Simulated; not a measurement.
# V2Li2O4, LDA with spin-orbit coupling: a self-consistent calculation at fixed positions

Program: an electronic-structure code (development build), plane waves with its own PAW datasets. The cell is a known structure type with other elements put in, at an estimated volume. It was generated, and needn't be a real material.

## Input

Lengths are in Å, energies in eV and positions fractional. Keys for the starting density, mixing and convergence are left out.

```yaml
crystal:
  lattice:
    - [1.51742706, 0.87608725, 4.7901136]
    - [-1.51742606, 2.62826275, 0.0]
    - [4.55227918, -0.87608725, -4.7901136]
  atoms:
    - { symbol: V, position: [0.0, 0.0, 0.0], spin: 2, spin_axis: [0.68291, -0.13143, -0.71859] }
    - { symbol: V, position: [0.5, 0.0, 0.5], spin: -2, spin_axis: [0.68291, -0.13143, -0.71859] }
    - { symbol: Li, position: [0.0, 0.5, 0.5] }
    - { symbol: Li, position: [0.5, 0.5, 0.0] }
    - { symbol: O, position: [0.0, 0.75, 0.25] }
    - { symbol: O, position: [0.5, 0.75, 0.75] }
    - { symbol: O, position: [0.0, 0.25, 0.75] }
    - { symbol: O, position: [0.5, 0.25, 0.25] }
kpoints:
  mp_grid: { grid: [4, 7, 4], shift: [0.5, 0.5, 0.0] }
magnetization:
  noncollinear: true
  spin_orbit: true
scf:
  occupations: { method: gaussian, width: 0.0105 }
hamiltonian:
  pseudopotentials: { kind: paw_fr }
  xc: lda
basis:
  ecutwfc: 420
```

## Result

- Free energy: -8352.4136 eV per cell, -1044.0517 eV per atom (its zero depends on the PAW datasets)
- Energy extrapolated to zero smearing: -8352.4134 eV per cell
- Valence electrons: 56
- k-points at the start of the run: 56
- Spin: spinor wavefunctions
- Total spin moment of the cell: about (0.0, 0.0, 0.0) μB

Electrons near each atom are the smooth valence density's integral over a sphere (radii in Å: V 1.40, Li 1.40, O 0.95). The spheres may overlap, only waves up to 11 Å⁻¹ are summed, and the values aren't ionic charges. The spin moments are the program's own, under a smooth weight round each atom that overlaps its neighbours', so an atom can show some of a neighbour's spin and they needn't add up to the total.

| Atom | Electrons | Spin moment (x, y, z), μB |
|---|---|---|
| V 1 | 12.37 | 0.80, -1.12, -0.17 |
| V 2 | 12.37 | -0.80, 1.12, 0.17 |
| Li 3 | 3.35 | 0.00, 0.01, 0.00 |
| Li 4 | 3.35 | 0.00, -0.01, 0.00 |
| O 5 | 5.63 | 0.03, -0.04, -0.01 |
| O 6 | 5.63 | -0.03, 0.04, 0.01 |
| O 7 | 5.63 | 0.03, -0.04, -0.01 |
| O 8 | 5.63 | -0.03, 0.04, 0.01 |

Long-wave Fourier components of the smooth valence density, as its integral over the cell times exp(-iG·r), in electrons:

| h k l | d, Å | Re | Im |
|---|---|---|---|
| 1 0 -1 | 4.790 | 16.3 | 0.00 |
| 0 1 0 | 2.585 | 11.3 | 0.00 |
| 1 0 1 | 2.585 | 11.3 | 0.00 |
| 0 1 -2 | 2.585 | 11.3 | 0.00 |
| 1 1 -1 | 2.468 | 2.22 | 0.00 |
| 0 0 2 | 2.468 | 2.24 | 0.00 |
| 1 -1 1 | 2.468 | 2.22 | 0.00 |
| 2 0 -2 | 2.395 | 2.29 | 0.00 |
| 1 -1 -1 | 2.121 | 28.2 | 0.00 |
| 2 0 0 | 2.121 | 28.1 | 0.00 |
| 1 1 -3 | 2.121 | 28.2 | 0.00 |
| 2 1 -2 | 1.940 | 8.09 | 0.00 |
| 1 0 -3 | 1.940 | 8.14 | 0.00 |
| 2 -1 0 | 1.940 | 8.09 | 0.00 |

This state isn't known to be the ground state.
